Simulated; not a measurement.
# Ca2Ti2O6, r2SCAN: a self-consistent calculation at fixed positions

Program: an electronic-structure code (development build), plane waves with its own PAW datasets. The cell is strained, with displaced atoms. It was generated, and needn't be a real material.

## Input

Lengths are in Å, energies in eV and positions fractional. Keys for the starting density, mixing and convergence are left out.

```yaml
crystal:
  lattice:
    - [5.284407, 5.300137, 0.076655]
    - [2.624613, -2.632687, -0.022447]
    - [-0.011313, -0.042778, -3.726436]
  atoms:
    - { symbol: Ca, position: [0.261026, 0.511543, 0.04579] }
    - { symbol: Ca, position: [0.748301, 0.510787, 0.023706] }
    - { symbol: Ti, position: [0.990738, 0.99645, 0.482315] }
    - { symbol: Ti, position: [0.508878, 0.991784, 0.498514] }
    - { symbol: O, position: [0.9854, 0.982622, 0.979653] }
    - { symbol: O, position: [0.494531, 0.001183, 0.991255] }
    - { symbol: O, position: [0.240964, 0.99564, 0.517919] }
    - { symbol: O, position: [0.76324, 0.992282, 0.483886] }
    - { symbol: O, position: [0.999627, 0.490569, 0.441546] }
    - { symbol: O, position: [0.487275, 0.483888, 0.469739] }
kpoints:
  mp_grid: { grid: [3, 5, 5], shift: [0.0, 0.0, 0.0] }
magnetization:
  spin_polarized: false
scf:
  occupations: { method: fermi_dirac }
  lower_state_search: "off"
hamiltonian:
  pseudopotentials: { kind: paw }
  xc: r2scan
basis:
  ecutwfc: 500
```

## Result

- Free energy: -12080.1198 eV per cell, -1208.0120 eV per atom (its zero depends on the PAW datasets)
- Energy extrapolated to zero smearing: -12080.1198 eV per cell
- Valence electrons: 80
- k-points at the start of the run: 38
- Spin: not polarised

Electrons near each atom are the smooth valence density's integral over a sphere (radii in Å: Ca 1.40, Ti 1.40, O 0.95). The spheres may overlap, only waves up to 11 Å⁻¹ are summed, and the values aren't ionic charges.

| Atom | Electrons |
|---|---|
| Ca 1 | 8.49 |
| Ca 2 | 8.49 |
| Ti 3 | 13.46 |
| Ti 4 | 12.70 |
| O 5 | 5.87 |
| O 6 | 5.87 |
| O 7 | 5.81 |
| O 8 | 5.95 |
| O 9 | 5.88 |
| O 10 | 5.88 |

Long-wave Fourier components of the smooth valence density, as the integral over the cell of the density times exp(-iG·r), in electrons:

| h k l | d, Å | Re | Im |
|---|---|---|---|
| 1 0 0 | 7.483 | 0.20 | 1.05 |
| 2 0 0 | 3.742 | 13.6 | 3.22 |
| 0 0 1 | 3.726 | -13.5 | -5.69 |
| 0 1 0 | 3.717 | 13.6 | 1.63 |
| 1 0 -1 | 3.363 | -1.10 | 1.16 |
| 1 -1 0 | 3.333 | 1.30 | 0.96 |
| 1 1 0 | 3.325 | 0.91 | 2.02 |
| 1 0 1 | 3.308 | -0.76 | -1.13 |
| 2 0 -1 | 2.667 | -14.5 | 0.87 |
| 0 1 1 | 2.647 | -14.7 | 5.49 |
| 2 -1 0 | 2.641 | 14.5 | 0.82 |
| 2 1 0 | 2.633 | 14.3 | -0.78 |
| 0 1 -1 | 2.616 | -14.4 | -3.50 |
| 2 0 1 | 2.613 | -13.4 | 0.51 |

This state isn't known to be the ground state.
